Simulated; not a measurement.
# F6O2Rh, a composed functional: a self-consistent calculation at fixed positions

Program: an electronic-structure code (development build), plane waves with its own PAW datasets. The cell is a crystal's, with a point defect. It was generated, and needn't be a real material.

## Input

Lengths are in Å, energies in eV and positions fractional. Keys for the starting density, mixing and convergence are left out.

```yaml
crystal:
  lattice:
    - [5.194321, -0.077485, -0.006289]
    - [1.032336, 4.729558, -0.028816]
    - [0.00969, 0.941056, 5.077994]
  atoms:
    - { symbol: F, position: [0.004603, 0.969616, 0.011391] }
    - { symbol: F, position: [0.074072, 0.228418, 0.724946] }
    - { symbol: F, position: [0.906071, 0.767421, 0.343957] }
    - { symbol: O, position: [0.522946, 0.586387, 0.566726] }
    - { symbol: O, position: [0.482678, 0.449115, 0.440402] }
    - { symbol: F, position: [0.230828, 0.708093, 0.90129] }
    - { symbol: F, position: [0.777669, 0.315663, 0.086794] }
    - { symbol: F, position: [0.289848, 0.044426, 0.174193] }
    - { symbol: Rh, position: [0.711178, 0.940854, 0.79357] }
kpoints:
  mp_grid: { grid: [4, 4, 4], shift: [0.0, 0.5, 0.5] }
magnetization:
  spin_polarized: false
scf:
  occupations: { method: fermi_dirac }
  lower_state_search: "off"
hamiltonian:
  pseudopotentials: { kind: paw }
  xc: { exchange: r2scan, correlation: pbesol }
basis:
  ecutwfc: 500
```

## Result

- Free energy: -12401.4360 eV per cell, -1377.9373 eV per atom (its zero depends on the PAW datasets)
- Energy extrapolated to zero smearing: -12401.2416 eV per cell
- Valence electrons: 71
- k-points at the start of the run: 32
- Spin: not polarised

Electrons near each atom are the smooth valence density's integral over a sphere (radii in Å: F 0.96, O 0.95, Rh 1.40). The spheres may overlap, only waves up to 11 Å⁻¹ are summed, and the values aren't ionic charges.

| Atom | Electrons |
|---|---|
| F 1 | 6.51 |
| F 2 | 6.52 |
| F 3 | 6.52 |
| O 4 | 6.40 |
| O 5 | 6.36 |
| F 6 | 6.51 |
| F 7 | 6.51 |
| F 8 | 6.52 |
| Rh 9 | 15.51 |

Long-wave Fourier components of the smooth valence density, as its integral over the cell times exp(-iG·r), in electrons:

| h k l | d, Å | Re | Im |
|---|---|---|---|
| 1 0 0 | 5.088 | 4.25 | 7.86 |
| 0 0 1 | 5.083 | 9.65 | 8.68 |
| 0 1 0 | 4.670 | 13.0 | 5.55 |
| 1 1 0 | 3.850 | 9.09 | 3.37 |
| 0 1 1 | 3.788 | 12.5 | 4.30 |
| 1 0 -1 | 3.666 | 15.4 | 0.06 |
| 1 0 1 | 3.530 | 5.26 | -1.92 |
| 1 1 1 | 3.258 | 0.87 | -4.05 |
| 0 1 -1 | 3.171 | 16.1 | -6.92 |
| 1 -1 0 | 3.139 | 10.5 | 4.68 |
| 1 1 -1 | 2.909 | 9.52 | 1.85 |
| 1 -1 -1 | 2.858 | 11.4 | -0.88 |
| 2 0 0 | 2.544 | -5.23 | -1.29 |
| 0 0 2 | 2.542 | -3.70 | 3.24 |

This state isn't known to be the ground state.
